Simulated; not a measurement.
# ScGa3, a composed functional: a self-consistent calculation at fixed positions

Program: an electronic-structure code (development build), plane waves with its own PAW datasets. The cell is disordered. It was generated, and needn't be a real material.

## Input

Lengths are in Å, energies in eV and positions fractional. Keys for the starting density, mixing and convergence are left out.

```yaml
crystal:
  lattice:
    - [3.842982, -0.042233, -0.241515]
    - [-0.270119, 4.462245, -0.781074]
    - [0.270834, 0.770471, 4.111016]
  atoms:
    - { symbol: Sc, position: [0.679346, 0.173106, 0.589272] }
    - { symbol: Ga, position: [0.437853, 0.658605, 0.912232] }
    - { symbol: Ga, position: [0.091541, 0.706268, 0.411957] }
    - { symbol: Ga, position: [0.162065, 0.172022, 0.089305] }
kpoints:
  mp_grid: { grid: [5, 4, 4], shift: [0.0, 0.5, 0.0] }
magnetization:
  spin_polarized: false
scf:
  occupations: { method: fermi_dirac }
  lower_state_search: "off"
hamiltonian:
  pseudopotentials: { kind: paw }
  xc: { exchange: r2scan, correlation: pbesol }
basis:
  ecutwfc: 500
```

## Result

- Free energy: -13530.8645 eV per cell, -3382.7161 eV per atom (its zero depends on the PAW datasets)
- Energy extrapolated to zero smearing: -13530.8404 eV per cell
- Valence electrons: 50
- k-points at the start of the run: 40
- Spin: not polarised

Electrons near each atom are the smooth valence density's integral over a sphere (radii in Å: Sc 1.40, Ga 1.40). The spheres may overlap, only waves up to 11 Å⁻¹ are summed, and the values aren't ionic charges.

| Atom | Electrons |
|---|---|
| Sc 1 | 9.50 |
| Ga 2 | 12.20 |
| Ga 3 | 12.21 |
| Ga 4 | 12.28 |

Long-wave Fourier components of the smooth valence density, as its integral over the cell times exp(-iG·r), in electrons:

| h k l | d, Å | Re | Im |
|---|---|---|---|
| 0 1 0 | 4.530 | 0.15 | 2.61 |
| 0 0 1 | 4.191 | 2.25 | -1.39 |
| 1 0 0 | 3.844 | 1.32 | -11.4 |
| 0 1 1 | 3.089 | -1.68 | -5.18 |
| 0 1 -1 | 3.064 | -0.25 | -1.09 |
| 1 -1 0 | 3.021 | -2.36 | 3.81 |
| 1 1 0 | 2.849 | 9.04 | 0.51 |
| 1 0 1 | 2.835 | -14.8 | -21.7 |
| 1 0 -1 | 2.831 | 0.40 | 2.35 |
| 1 -1 -1 | 2.456 | 24.3 | 14.6 |
| 1 -1 1 | 2.446 | 10.8 | 8.44 |
| 1 1 1 | 2.363 | -1.76 | -13.4 |
| 1 1 -1 | 2.349 | -2.85 | -24.9 |
| 0 2 0 | 2.265 | -16.5 | -21.1 |

This state isn't known to be the ground state.
